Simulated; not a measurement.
# Sr4Pd4Al2, PBE: a self-consistent calculation at fixed positions

Program: an electronic-structure code (development build), plane waves with its own PAW datasets. The cell matches entry 1561386 of the Crystallography Open Database, at 1.005 times its volume per atom.

## Input

Lengths are in Å, energies in eV and positions fractional. Keys for the starting density, mixing and convergence are left out.

```yaml
crystal:
  lattice:
    - [-5.216161, 0.0, 3.027021]
    - [5.216161, 0.0, 3.027021]
    - [0.0, 7.804534, 3.027021]
  atoms:
    - { symbol: Sr, position: [0.30638, 0.6416, 0.09872] }
    - { symbol: Sr, position: [0.74032, 0.4051, 0.90128] }
    - { symbol: Sr, position: [0.3916, 0.55638, 0.59872] }
    - { symbol: Sr, position: [0.1551, 0.99032, 0.40128] }
    - { symbol: Pd, position: [0.74642, 0.069, 0.24458] }
    - { symbol: Pd, position: [0.31358, 0.991, 0.75542] }
    - { symbol: Pd, position: [0.819, 0.99642, 0.74458] }
    - { symbol: Pd, position: [0.741, 0.56358, 0.25542] }
    - { symbol: Al, position: [0.0, 0.0, 0.0] }
    - { symbol: Al, position: [0.75, 0.25, 0.5] }
kpoints:
  mp_grid: { grid: [4, 4, 3], shift: [0.0, 0.0, 0.5] }
magnetization:
  spin_polarized: false
scf:
  occupations: { method: gaussian, width: 0.011 }
  lower_state_search: "off"
hamiltonian:
  pseudopotentials: { kind: paw }
  xc: pbe
basis:
  ecutwfc: 420
```

## Result

- Free energy: -43149.9797 eV per cell, -4314.9980 eV per atom (its zero depends on the PAW datasets)
- Energy extrapolated to zero smearing: -43149.9794 eV per cell
- Valence electrons: 118
- k-points at the start of the run: 17
- Spin: not polarised

Electrons near each atom are the smooth valence density's integral over a sphere (radii in Å: Sr 1.40, Pd 1.40, Al 1.40). The spheres may overlap, only waves up to 11 Å⁻¹ are summed, and the values aren't ionic charges.

| Atom | Electrons |
|---|---|
| Sr 1 | 8.06 |
| Sr 2 | 8.06 |
| Sr 3 | 8.06 |
| Sr 4 | 8.06 |
| Pd 5 | 17.30 |
| Pd 6 | 17.30 |
| Pd 7 | 17.30 |
| Pd 8 | 17.30 |
| Al 9 | 2.16 |
| Al 10 | 2.16 |

Long-wave Fourier components of the smooth valence density, as its integral over the cell times exp(-iG·r), in electrons:

| h k l | d, Å | Re | Im |
|---|---|---|---|
| 0 1 0 | 4.964 | 22.1 | 3.48 |
| 0 1 1 | 4.964 | -3.48 | 22.1 |
| 1 0 0 | 4.964 | -3.48 | 22.1 |
| 1 0 1 | 4.964 | 22.1 | 3.48 |
| 1 -1 1 | 4.337 | -8.93 | 0.00 |
| 1 -1 -1 | 4.337 | -8.93 | 0.00 |
| 0 0 2 | 3.902 | -45.1 | 0.01 |
| 0 1 2 | 3.691 | -20.2 | 7.26 |
| 0 1 -1 | 3.691 | -7.26 | -20.2 |
| 1 0 -1 | 3.691 | -20.2 | 7.26 |
| 1 0 2 | 3.691 | -7.26 | -20.2 |
| 1 -1 2 | 3.125 | 18.7 | 0.00 |
| 1 -1 -2 | 3.125 | -18.7 | 0.00 |
| 1 -2 0 | 2.961 | -7.62 | 7.30 |

This state isn't known to be the ground state.
